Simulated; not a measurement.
# Ce4Sb4Pd4, r2SCAN: a self-consistent calculation at fixed positions

Program: an electronic-structure code (development build), plane waves with its own PAW datasets. The cell is a known structure type with other elements put in, at an estimated volume. It was generated, and needn't be a real material.

## Input

Lengths are in Å, energies in eV and positions fractional. Keys for the starting density, mixing and convergence are left out.

```yaml
crystal:
  lattice:
    - [4.57042, 0.0, 0.0]
    - [-2.285205, 3.958103, 0.0]
    - [0.0, 0.0, 16.477575]
  atoms:
    - { symbol: Ce, position: [0.0, 0.0, 0.0] }
    - { symbol: Ce, position: [0.0, 0.0, 0.5] }
    - { symbol: Sb, position: [0.33333, 0.66667, 0.11244] }
    - { symbol: Sb, position: [0.66667, 0.33333, 0.61244] }
    - { symbol: Sb, position: [0.33333, 0.66667, 0.38756] }
    - { symbol: Sb, position: [0.66667, 0.33333, 0.88756] }
    - { symbol: Pd, position: [0.66667, 0.33333, 0.15846] }
    - { symbol: Pd, position: [0.33333, 0.66667, 0.65846] }
    - { symbol: Pd, position: [0.66667, 0.33333, 0.34154] }
    - { symbol: Pd, position: [0.33333, 0.66667, 0.84154] }
    - { symbol: Ce, position: [0.0, 0.0, 0.25] }
    - { symbol: Ce, position: [0.0, 0.0, 0.75] }
kpoints:
  mp_grid: { grid: [5, 5, 2], shift: [0.0, 0.0, 0.5] }
magnetization:
  spin_polarized: false
scf:
  occupations: { method: fermi_dirac }
  lower_state_search: standard
hamiltonian:
  pseudopotentials: { kind: paw }
  xc: r2scan
basis:
  ecutwfc: 500
```

## Result

- Free energy: -80311.0349 eV per cell, -6692.5862 eV per atom (its zero depends on the PAW datasets)
- Energy extrapolated to zero smearing: -80310.5890 eV per cell
- Valence electrons: 180
- k-points at the start of the run: 5
- Spin: not polarised

Electrons near each atom are the smooth valence density's integral over a sphere (radii in Å: Ce 1.40, Sb 1.40, Pd 1.40). The spheres may overlap, only waves up to 11 Å⁻¹ are summed, and the values aren't ionic charges.

| Atom | Electrons |
|---|---|
| Ce 1 | 9.24 |
| Ce 2 | 9.24 |
| Sb 3 | 13.27 |
| Sb 4 | 13.27 |
| Sb 5 | 13.27 |
| Sb 6 | 13.27 |
| Pd 7 | 17.37 |
| Pd 8 | 17.37 |
| Pd 9 | 17.37 |
| Pd 10 | 17.37 |
| Ce 11 | 9.26 |
| Ce 12 | 9.26 |

Long-wave Fourier components of the smooth valence density, as its integral over the cell times exp(-iG·r), in electrons:

| h k l | d, Å | Re | Im |
|---|---|---|---|
| 0 0 2 | 8.239 | -19.0 | 0.00 |
| 0 0 4 | 4.119 | -52.2 | 0.00 |
| 1 0 0 | 3.958 | -23.3 | 0.00 |
| 1 -1 0 | 3.958 | -23.3 | 0.00 |
| 0 1 0 | 3.958 | -23.3 | 0.00 |
| 1 0 1 | 3.849 | 16.0 | 0.00 |
| 1 0 -1 | 3.849 | -16.0 | 0.00 |
| 1 -1 1 | 3.849 | -16.0 | 0.00 |
| 1 -1 -1 | 3.849 | 16.0 | 0.00 |
| 0 1 1 | 3.849 | -16.0 | 0.00 |
| 0 1 -1 | 3.849 | 16.0 | 0.00 |
| 1 0 2 | 3.568 | 7.49 | 0.00 |
| 1 0 -2 | 3.568 | 7.49 | 0.00 |
| 1 -1 2 | 3.568 | 7.49 | 0.00 |

This state isn't known to be the ground state.
